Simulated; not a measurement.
# O8Cs4Pt2V2, r2SCAN: a self-consistent calculation at fixed positions

Program: an electronic-structure code (development build), plane waves with its own PAW datasets. The cell is a known structure type with other elements put in, then strained and with its atoms displaced. It was generated, and needn't be a real material.

## Input

Lengths are in Å, energies in eV and positions fractional. Keys for the starting density, mixing and convergence are left out.

```yaml
crystal:
  lattice:
    - [6.219569, -0.016773, 0.102293]
    - [3.126477, -6.198756, 0.038233]
    - [-0.138033, -0.01751, -8.314494]
  atoms:
    - { symbol: O, position: [0.09933, 0.298347, 0.726231] }
    - { symbol: O, position: [0.886132, 0.716968, 0.203919] }
    - { symbol: O, position: [0.603796, 0.304422, 0.732549] }
    - { symbol: O, position: [0.411486, 0.722866, 0.208352] }
    - { symbol: Cs, position: [0.378148, 0.230837, 0.052203] }
    - { symbol: Cs, position: [0.617065, 0.78305, 0.549109] }
    - { symbol: O, position: [0.33868, 0.245527, 0.383367] }
    - { symbol: O, position: [0.637473, 0.709068, 0.899209] }
    - { symbol: Pt, position: [0.75244, 0.412714, 0.828994] }
    - { symbol: Pt, position: [0.2546, 0.616262, 0.338367] }
    - { symbol: O, position: [0.165884, 0.700224, 0.57316] }
    - { symbol: O, position: [0.823188, 0.341596, 0.078895] }
    - { symbol: Cs, position: [0.936579, 0.148124, 0.429075] }
    - { symbol: Cs, position: [0.066074, 0.899247, 0.897891] }
    - { symbol: V, position: [0.313264, 0.406421, 0.632872] }
    - { symbol: V, position: [0.67892, 0.622604, 0.108987] }
kpoints:
  mp_grid: { grid: [3, 3, 2], shift: [0.0, 0.5, 0.0] }
magnetization:
  spin_polarized: false
scf:
  occupations: { method: fermi_dirac }
  lower_state_search: "off"
hamiltonian:
  pseudopotentials: { kind: paw }
  xc: r2scan
basis:
  ecutwfc: 500
```

## Result

- Free energy: -58199.5557 eV per cell, -3637.4722 eV per atom (its zero depends on the PAW datasets)
- Energy extrapolated to zero smearing: -58199.4134 eV per cell
- Valence electrons: 146
- k-points at the start of the run: 10
- Spin: not polarised

Electrons near each atom are the smooth valence density's integral over a sphere (radii in Å: O 0.95, Cs 1.40, Pt 1.40, V 1.40). The spheres may overlap, only waves up to 11 Å⁻¹ are summed, and the values aren't ionic charges.

| Atom | Electrons |
|---|---|
| O 1 | 5.59 |
| O 2 | 5.59 |
| O 3 | 6.10 |
| O 4 | 5.84 |
| Cs 5 | 6.71 |
| Cs 6 | 6.71 |
| O 7 | 5.47 |
| O 8 | 5.75 |
| Pt 9 | 18.18 |
| Pt 10 | 17.22 |
| O 11 | 5.66 |
| O 12 | 5.70 |
| Cs 13 | 6.71 |
| Cs 14 | 6.70 |
| V 15 | 12.77 |
| V 16 | 14.05 |

Long-wave Fourier components of the smooth valence density, as its integral over the cell times exp(-iG·r), in electrons:

| h k l | d, Å | Re | Im |
|---|---|---|---|
| 0 0 1 | 8.311 | 1.34 | 2.45 |
| 0 1 0 | 6.190 | -43.0 | 3.16 |
| 1 1 0 | 5.568 | 12.2 | -6.70 |
| 1 0 0 | 5.544 | -8.56 | -0.08 |
| 0 1 1 | 4.975 | 23.3 | -2.83 |
| 0 1 -1 | 4.954 | -28.2 | 4.60 |
| 1 1 -1 | 4.686 | -9.04 | -31.5 |
| 1 0 -1 | 4.680 | 10.4 | 31.1 |
| 1 1 1 | 4.568 | 3.52 | -26.9 |
| 1 0 1 | 4.546 | -14.3 | 34.5 |
| 0 0 2 | 4.155 | -11.0 | 0.33 |
| 0 1 2 | 3.457 | 16.9 | 7.76 |
| 1 2 0 | 3.447 | -4.00 | 5.34 |
| 0 1 -2 | 3.443 | 11.7 | -2.70 |

This state isn't known to be the ground state.
